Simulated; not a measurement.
# Ho2O2, RPBE: a self-consistent calculation at fixed positions

Program: an electronic-structure code (development build), plane waves with its own PAW datasets. The cell is a known structure type with other elements put in, at an estimated volume. It was generated, and needn't be a real material.

## Input

Lengths are in Å, energies in eV and positions fractional. Keys for the starting density, mixing and convergence are left out.

```yaml
crystal:
  lattice:
    - [0.0, 4.858476, 4.858476]
    - [2.429238, 0.0, 2.429238]
    - [2.429238, 2.429238, 0.0]
  atoms:
    - { symbol: Ho, position: [0.0, 0.0, 0.0], spin: 4.0 }
    - { symbol: Ho, position: [0.5, 0.0, 0.0], spin: 4.0 }
    - { symbol: O, position: [0.25, 0.5, 0.5], spin: 0.0 }
    - { symbol: O, position: [0.75, 0.5, 0.5], spin: 0.0 }
kpoints:
  mp_grid: { grid: [3, 6, 6], shift: [0.0, 0.0, 0.0] }
magnetization:
  spin_polarized: true
scf:
  occupations: { method: fermi_dirac }
hamiltonian:
  pseudopotentials: { kind: paw }
  xc: rpbe
basis:
  ecutwfc: 420
```

## Result

- Free energy: -23806.2069 eV per cell, -5951.5517 eV per atom (its zero depends on the PAW datasets)
- Energy extrapolated to zero smearing: -23806.1175 eV per cell
- Valence electrons: 54
- k-points at the start of the run: 56 (the crystal's symmetry wasn't imposed)
- Spin: collinear
- Total spin moment of the cell: about 6.7 μB

Electrons near each atom are the smooth valence density's integral over a sphere (radii in Å: Ho 1.40, O 0.95). The spheres may overlap, only waves up to 11 Å⁻¹ are summed, and the values aren't ionic charges. The spin moments are the program's own, from other spheres that don't overlap.

| Atom | Electrons | Spin moment, μB |
|---|---|---|
| Ho 1 | 19.10 | 3.36 |
| Ho 2 | 19.10 | 3.36 |
| O 3 | 5.68 | 0.00 |
| O 4 | 5.68 | 0.00 |

Long-wave Fourier components of the smooth valence density, as the integral over the cell of the density times exp(-iG·r), in electrons:

| h k l | d, Å | Re | Im |
|---|---|---|---|
| 0 0 1 | 2.805 | 17.4 | 0.00 |
| 0 1 0 | 2.805 | 17.4 | 0.00 |
| 2 0 0 | 2.805 | 17.3 | 0.00 |
| 2 1 1 | 2.805 | 17.4 | 0.00 |
| 0 1 1 | 2.429 | 30.7 | 0.00 |
| 2 0 1 | 2.429 | 30.7 | 0.00 |
| 2 1 0 | 2.429 | 30.7 | 0.00 |
| 0 1 -1 | 1.718 | 19.9 | 0.00 |
| 2 0 -1 | 1.718 | 19.9 | 0.00 |
| 2 1 2 | 1.718 | 19.9 | 0.00 |
| 2 2 1 | 1.718 | 19.9 | 0.00 |
| 2 -1 0 | 1.718 | 19.9 | 0.00 |
| 4 1 1 | 1.718 | 19.9 | 0.00 |
| 0 1 2 | 1.465 | 8.16 | 0.00 |

This state isn't known to be the ground state. An open f shell has many self-consistent states, and a run often ends in a higher one.
